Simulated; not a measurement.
# C6Sc2Al6, a composed functional: a self-consistent calculation at fixed positions

Program: an electronic-structure code (development build), plane waves with its own PAW datasets. The cell is strained, with displaced atoms. It was generated, and needn't be a real material.

## Input

Lengths are in Å, energies in eV and positions fractional. Keys for the starting density, mixing and convergence are left out.

```yaml
crystal:
  lattice:
    - [3.322174, -0.008454, 0.001001]
    - [-1.668408, 3.004127, 0.05208]
    - [0.005007, 0.303592, 16.735989]
  atoms:
    - { symbol: C, position: [0.31191, 0.689755, 0.247706] }
    - { symbol: C, position: [0.651825, 0.323458, 0.748425] }
    - { symbol: C, position: [0.359043, 0.671987, 0.589513] }
    - { symbol: C, position: [0.692586, 0.347107, 0.093225] }
    - { symbol: C, position: [0.350226, 0.678174, 0.910523] }
    - { symbol: C, position: [0.663915, 0.339115, 0.421154] }
    - { symbol: Sc, position: [0.979801, 0.974321, 0.997525] }
    - { symbol: Sc, position: [0.97881, 0.017315, 0.501319] }
    - { symbol: Al, position: [0.336457, 0.637375, 0.132142] }
    - { symbol: Al, position: [0.643928, 0.31994, 0.630831] }
    - { symbol: Al, position: [0.331537, 0.67196, 0.373156] }
    - { symbol: Al, position: [0.598566, 0.342517, 0.872167] }
    - { symbol: Al, position: [0.333233, 0.654314, 0.745225] }
    - { symbol: Al, position: [0.667543, 0.341318, 0.252725] }
kpoints:
  mp_grid: { grid: [6, 6, 1], shift: [0.0, 0.5, 0.0] }
magnetization:
  spin_polarized: false
scf:
  occupations: { method: fermi_dirac }
  lower_state_search: "off"
hamiltonian:
  pseudopotentials: { kind: paw }
  xc:
    exchange: { pbe: { weight: 1.0, kappa: 1.083, mu: 0.1014 } }
    correlation: pbe
basis:
  ecutwfc: 420
```

## Result

- Free energy: -8790.1516 eV per cell, -627.8680 eV per atom (its zero depends on the PAW datasets)
- Energy extrapolated to zero smearing: -8790.1394 eV per cell
- Valence electrons: 64
- k-points at the start of the run: 18
- Spin: not polarised

Electrons near each atom are the smooth valence density's integral over a sphere (radii in Å: C 1.06, Sc 1.40, Al 1.40). The spheres may overlap, only waves up to 11 Å⁻¹ are summed, and the values aren't ionic charges.

| Atom | Electrons |
|---|---|
| C 1 | 4.09 |
| C 2 | 4.10 |
| C 3 | 3.81 |
| C 4 | 3.79 |
| C 5 | 3.84 |
| C 6 | 3.79 |
| Sc 7 | 9.70 |
| Sc 8 | 9.82 |
| Al 9 | 2.95 |
| Al 10 | 2.93 |
| Al 11 | 2.66 |
| Al 12 | 2.90 |
| Al 13 | 2.93 |
| Al 14 | 2.92 |

Long-wave Fourier components of the smooth valence density, as its integral over the cell times exp(-iG·r), in electrons:

| h k l | d, Å | Re | Im |
|---|---|---|---|
| 0 0 1 | 16.728 | -0.33 | 0.41 |
| 0 0 2 | 8.364 | 14.0 | -0.45 |
| 0 0 3 | 5.576 | -0.83 | 0.67 |
| 0 0 4 | 4.182 | 12.5 | 1.51 |
| 0 0 5 | 3.346 | -0.66 | 0.34 |
| 0 1 0 | 2.998 | 3.80 | 0.68 |
| 0 1 1 | 2.970 | 0.43 | 2.13 |
| 0 1 -1 | 2.933 | -0.65 | 1.70 |
| 1 -1 0 | 2.912 | 3.86 | 1.02 |
| 1 0 0 | 2.900 | 3.42 | 1.69 |
| 1 -1 -1 | 2.877 | 0.20 | -2.57 |
| 1 0 1 | 2.866 | 0.08 | -1.16 |
| 1 -1 1 | 2.861 | -0.16 | -0.43 |
| 0 1 2 | 2.855 | 12.1 | 0.67 |

This state isn't known to be the ground state.
